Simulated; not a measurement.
# SiO4NC2H9, a composed functional: a self-consistent calculation at fixed positions

Program: an electronic-structure code (development build), plane waves with its own PAW datasets. The system is an isolated atom, molecule or cluster in a periodic box.

## Input

Lengths are in Å, energies in eV and positions fractional. Keys for the starting density, mixing and convergence are left out.

```yaml
crystal:
  lattice:
    - [14.318743, 0.0, 0.0]
    - [0.0, 13.336253, 0.0]
    - [0.0, 0.0, 13.999019]
  atoms:
    - { symbol: Si, position: [0.558452193, 0.377405039, 0.408463515] }
    - { symbol: O, position: [0.564333198, 0.509287909, 0.44028325] }
    - { symbol: "N", position: [0.526369553, 0.53489419, 0.530573712] }
    - { symbol: O, position: [0.433222467, 0.508891439, 0.531842677] }
    - { symbol: O, position: [0.570407603, 0.486411258, 0.59996782] }
    - { symbol: C, position: [0.64523944, 0.560435983, 0.620967323] }
    - { symbol: C, position: [0.385880672, 0.589685707, 0.493961164] }
    - { symbol: O, position: [0.377285862, 0.667106707, 0.561788011] }
    - { symbol: H, position: [0.586213185, 0.369186344, 0.317132876] }
    - { symbol: H, position: [0.468099162, 0.346348419, 0.435262883] }
    - { symbol: H, position: [0.626688037, 0.332893293, 0.475667206] }
    - { symbol: H, position: [0.688110305, 0.526446431, 0.682867124] }
    - { symbol: H, position: [0.689948393, 0.572786987, 0.569812841] }
    - { symbol: H, position: [0.614054287, 0.617964251, 0.651528046] }
    - { symbol: H, position: [0.310051607, 0.563370893, 0.491640005] }
    - { symbol: H, position: [0.412166093, 0.619973211, 0.429881929] }
    - { symbol: H, position: [0.350779803, 0.632150971, 0.618787375] }
kpoints:
  mp_grid: { grid: [1, 1, 1], shift: [0.0, 0.0, 0.0] }
magnetization:
  spin_polarized: false
scf:
  occupations: { method: fermi_dirac }
  lower_state_search: "off"
hamiltonian:
  pseudopotentials: { kind: paw }
  xc: { exchange: { pbe: 0.86, b88: 0.14 }, correlation: pbesol }
basis:
  ecutwfc: 420
```

## Result

- Free energy: -3939.6557 eV per cell, -231.7445 eV per atom (its zero depends on the PAW datasets)
- Energy extrapolated to zero smearing: -3939.6557 eV per cell
- Valence electrons: 50
- k-points at the start of the run: 1
- Spin: not polarised

Electrons near each atom are the smooth valence density's integral over a sphere (radii in Å: Si 1.40, O 0.95, N 1.02, C 1.06, H 0.66). The spheres may overlap, only waves up to 11 Å⁻¹ are summed, and the values aren't ionic charges.

| Atom | Electrons |
|---|---|
| Si 1 | 4.41 |
| O 2 | 5.83 |
| N 3 | 5.89 |
| O 4 | 6.04 |
| O 5 | 6.00 |
| C 6 | 4.80 |
| C 7 | 5.07 |
| O 8 | 5.95 |
| H 9 | 0.81 |
| H 10 | 0.77 |
| H 11 | 0.73 |
| H 12 | 0.81 |
| H 13 | 1.04 |
| H 14 | 1.03 |
| H 15 | 0.84 |
| H 16 | 0.93 |
| H 17 | 0.98 |

Long-wave Fourier components of the smooth valence density, as its integral over the cell times exp(-iG·r), in electrons:

| h k l | d, Å | Re | Im |
|---|---|---|---|
| 1 0 0 | 14.319 | -39.9 | 2.28 |
| 0 0 1 | 13.999 | -43.0 | 7.02 |
| 0 1 0 | 13.336 | -41.4 | 7.92 |
| 1 0 1 | 10.010 | 33.5 | -4.24 |
| 1 0 -1 | 10.010 | 35.8 | 4.36 |
| 1 1 0 | 9.759 | 39.2 | -8.63 |
| 1 -1 0 | 9.759 | 27.7 | 0.98 |
| 0 1 1 | 9.656 | 29.7 | -13.7 |
| 0 1 -1 | 9.656 | 41.6 | -1.12 |
| 1 1 1 | 8.006 | -28.2 | 9.84 |
| 1 1 -1 | 8.006 | -40.9 | 2.75 |
| 1 -1 1 | 8.006 | -26.0 | 1.41 |
| 1 -1 -1 | 8.006 | -21.4 | -7.63 |
| 2 0 0 | 7.159 | 17.4 | -3.46 |

This state isn't known to be the ground state.
